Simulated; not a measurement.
# Sb3AsS3, PBE0: a self-consistent calculation at fixed positions

Program: an electronic-structure code (development build), plane waves with its own PAW datasets. The cell is a known structure type with other elements put in, at an estimated volume. It was generated, and needn't be a real material.

## Input

Lengths are in Å, energies in eV and positions fractional. Keys for the starting density, mixing and convergence are left out.

```yaml
crystal:
  lattice:
    - [5.923661, 0.0, 0.0]
    - [-1.619857, 5.697875, 0.0]
    - [-1.619857, -2.144558, 5.278891]
  atoms:
    - { symbol: Sb, position: [0.9957, 0.9957, 0.6088] }
    - { symbol: Sb, position: [0.6088, 0.9957, 0.9957] }
    - { symbol: Sb, position: [0.9957, 0.6088, 0.9957] }
    - { symbol: As, position: [0.4458, 0.4458, 0.4458] }
    - { symbol: S, position: [0.431, 0.431, 0.067] }
    - { symbol: S, position: [0.067, 0.431, 0.431] }
    - { symbol: S, position: [0.431, 0.067, 0.431] }
kpoints:
  mp_grid: { grid: [2, 2, 2], shift: [0, 0, 0] }
magnetization:
  spin_polarized: false
scf:
  occupations: { method: fermi_dirac, width: 0.0699 }
hamiltonian:
  pseudopotentials: { kind: paw }
  xc: pbe0
basis:
  ecutwfc: 420
```

## Result

The hybrid ran on the mesh above. Its free energy and density were then corrected to a 4×4×4 mesh, by adding the change that a PBE run showed between the two meshes.

- Free energy: -27025.8530 eV per cell, -3860.8361 eV per atom (its zero depends on the PAW datasets)
- Valence electrons: 78
- k-points at the start of the run: 4
- Spin: not polarised

Electrons near each atom are the smooth valence density's integral over a sphere (radii in Å: Sb 1.40, As 1.40, S 1.32). The spheres may overlap, only waves up to 11 Å⁻¹ are summed, and the values aren't ionic charges.

| Atom | Electrons |
|---|---|
| Sb 1 | 12.73 |
| Sb 2 | 12.73 |
| Sb 3 | 12.73 |
| As 4 | 14.35 |
| S 5 | 5.29 |
| S 6 | 5.29 |
| S 7 | 5.29 |

Long-wave Fourier components of the smooth valence density, as its integral over the cell times exp(-iG·r), in electrons:

| h k l | d, Å | Re | Im |
|---|---|---|---|
| 0 0 1 | 5.279 | -1.22 | -1.64 |
| 0 1 0 | 5.279 | -1.22 | -1.64 |
| 1 0 0 | 5.279 | -1.22 | -1.64 |
| 0 1 -1 | 4.727 | 5.04 | 0.00 |
| 1 0 -1 | 4.727 | 5.04 | 0.00 |
| 1 -1 0 | 4.727 | 5.04 | 0.00 |
| 1 -1 -1 | 3.521 | -26.0 | -2.58 |
| 1 1 -1 | 3.521 | -26.0 | 2.58 |
| 1 -1 1 | 3.521 | -26.0 | 2.58 |
| 0 1 1 | 3.182 | -1.19 | 20.3 |
| 1 1 0 | 3.182 | -1.19 | 20.3 |
| 1 0 1 | 3.182 | -1.19 | 20.3 |
| 0 1 -2 | 2.824 | -7.57 | 13.1 |
| 0 2 -1 | 2.824 | -7.57 | -13.1 |

This state isn't known to be the ground state.
